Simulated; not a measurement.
# B2Cs2Zn2, a composed functional: a self-consistent calculation at fixed positions

Program: an electronic-structure code (development build), plane waves with its own PAW datasets. The cell is a known structure type with other elements put in, at an estimated volume. It was generated, and needn't be a real material.

## Input

Lengths are in Å, energies in eV and positions fractional. Keys for the starting density, mixing and convergence are left out.

```yaml
crystal:
  lattice:
    - [2.275802, 3.941801, 0.0]
    - [-2.275802, 3.941801, 0.0]
    - [0.0, 0.0, 9.534249]
  atoms:
    - { symbol: B, position: [0.3333, 0.3334, 0.25] }
    - { symbol: B, position: [0.6666, 0.6667, 0.75] }
    - { symbol: Cs, position: [0.0, 0.0, 0.0] }
    - { symbol: Cs, position: [0.0, 0.0, 0.5] }
    - { symbol: Zn, position: [0.3333, 0.3334, 0.75] }
    - { symbol: Zn, position: [0.6666, 0.6667, 0.25] }
kpoints:
  mp_grid: { grid: [5, 5, 2], shift: [0.0, 0.0, 0.5] }
magnetization:
  spin_polarized: false
scf:
  occupations: { method: fermi_dirac }
  lower_state_search: "off"
hamiltonian:
  pseudopotentials: { kind: paw }
  xc: { exchange: r2scan, correlation: pbesol }
basis:
  ecutwfc: 500
```

## Result

- Free energy: -18360.8077 eV per cell, -3060.1346 eV per atom (its zero depends on the PAW datasets)
- Energy extrapolated to zero smearing: -18360.7217 eV per cell
- Valence electrons: 48
- k-points at the start of the run: 9
- Spin: not polarised

Electrons near each atom are the smooth valence density's integral over a sphere (radii in Å: B 1.15, Cs 1.40, Zn 1.40). The spheres may overlap, only waves up to 11 Å⁻¹ are summed, and the values aren't ionic charges.

| Atom | Electrons |
|---|---|
| B 1 | 2.12 |
| B 2 | 2.12 |
| Cs 3 | 6.70 |
| Cs 4 | 6.70 |
| Zn 5 | 10.99 |
| Zn 6 | 10.99 |

Long-wave Fourier components of the smooth valence density, as its integral over the cell times exp(-iG·r), in electrons:

| h k l | d, Å | Re | Im |
|---|---|---|---|
| 0 0 2 | 4.767 | -14.2 | 0.00 |
| 0 1 0 | 3.942 | -2.17 | 0.00 |
| 1 0 0 | 3.942 | -2.17 | 0.00 |
| 1 1 0 | 3.942 | -2.17 | 0.00 |
| 0 1 1 | 3.643 | 13.1 | 0.00 |
| 0 1 -1 | 3.643 | -13.1 | 0.00 |
| 1 0 1 | 3.643 | 13.1 | 0.00 |
| 1 0 -1 | 3.643 | -13.1 | 0.00 |
| 1 1 1 | 3.643 | -13.1 | 0.00 |
| 1 1 -1 | 3.643 | 13.1 | 0.00 |
| 0 1 2 | 3.038 | 15.9 | 0.00 |
| 0 1 -2 | 3.038 | 15.9 | 0.00 |
| 1 0 2 | 3.038 | 15.9 | 0.00 |
| 1 0 -2 | 3.038 | 15.9 | 0.00 |

This state isn't known to be the ground state.
